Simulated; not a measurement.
# CeS, a composed functional: a self-consistent calculation at fixed positions

Program: an electronic-structure code (development build), plane waves with its own PAW datasets. The cell is a known structure type with other elements put in, then strained and with its atoms displaced. It was generated, and needn't be a real material.

## Input

Lengths are in Å, energies in eV and positions fractional. Keys for the starting density, mixing and convergence are left out.

```yaml
crystal:
  lattice:
    - [0.03362, 2.971323, 3.138777]
    - [3.178475, -0.031442, 3.203839]
    - [3.128177, 2.986086, 0.018856]
  atoms:
    - { symbol: Ce, position: [0.583966, 0.404652, 0.546083] }
    - { symbol: S, position: [0.12077, 0.000868, 0.891113] }
kpoints:
  mp_grid: { grid: [5, 5, 5], shift: [0.5, 0.0, 0.5] }
magnetization:
  spin_polarized: false
scf:
  occupations: { method: fermi_dirac, width: 0.059 }
  lower_state_search: standard
hamiltonian:
  pseudopotentials: { kind: paw }
  xc: { exchange: r2scan, correlation: pbe }
basis:
  ecutwfc: 500
```

## Result

- Free energy: -7498.2188 eV per cell, -3749.1094 eV per atom (its zero depends on the PAW datasets)
- Energy extrapolated to zero smearing: -7498.1824 eV per cell
- Valence electrons: 18
- k-points at the start of the run: 63
- Spin: not polarised

Electrons near each atom are the smooth valence density's integral over a sphere (radii in Å: Ce 1.40, S 1.32). The spheres may overlap, only waves up to 11 Å⁻¹ are summed, and the values aren't ionic charges.

| Atom | Electrons |
|---|---|
| Ce 1 | 9.27 |
| S 2 | 5.41 |

Long-wave Fourier components of the smooth valence density, as its integral over the cell times exp(-iG·r), in electrons:

| h k l | d, Å | Re | Im |
|---|---|---|---|
| 0 1 0 | 3.629 | -1.40 | -3.44 |
| 1 1 1 | 3.579 | -2.27 | 1.01 |
| 0 0 1 | 3.554 | -2.96 | 3.89 |
| 1 0 0 | 3.531 | -2.52 | 0.55 |
| 1 1 0 | 3.161 | 7.03 | -1.65 |
| 0 1 1 | 3.136 | 6.91 | 3.29 |
| 1 0 1 | 2.994 | 5.70 | -3.47 |
| 1 2 1 | 2.256 | 3.56 | 0.79 |
| 1 0 -1 | 2.197 | 2.33 | -1.71 |
| 0 1 -1 | 2.190 | 2.26 | 0.96 |
| 1 -1 0 | 2.171 | 1.75 | -2.69 |
| 1 1 2 | 2.160 | 2.74 | -0.39 |
| 2 1 1 | 2.158 | 2.25 | -2.18 |
| 1 2 0 | 1.918 | -0.64 | -1.19 |

This state isn't known to be the ground state.
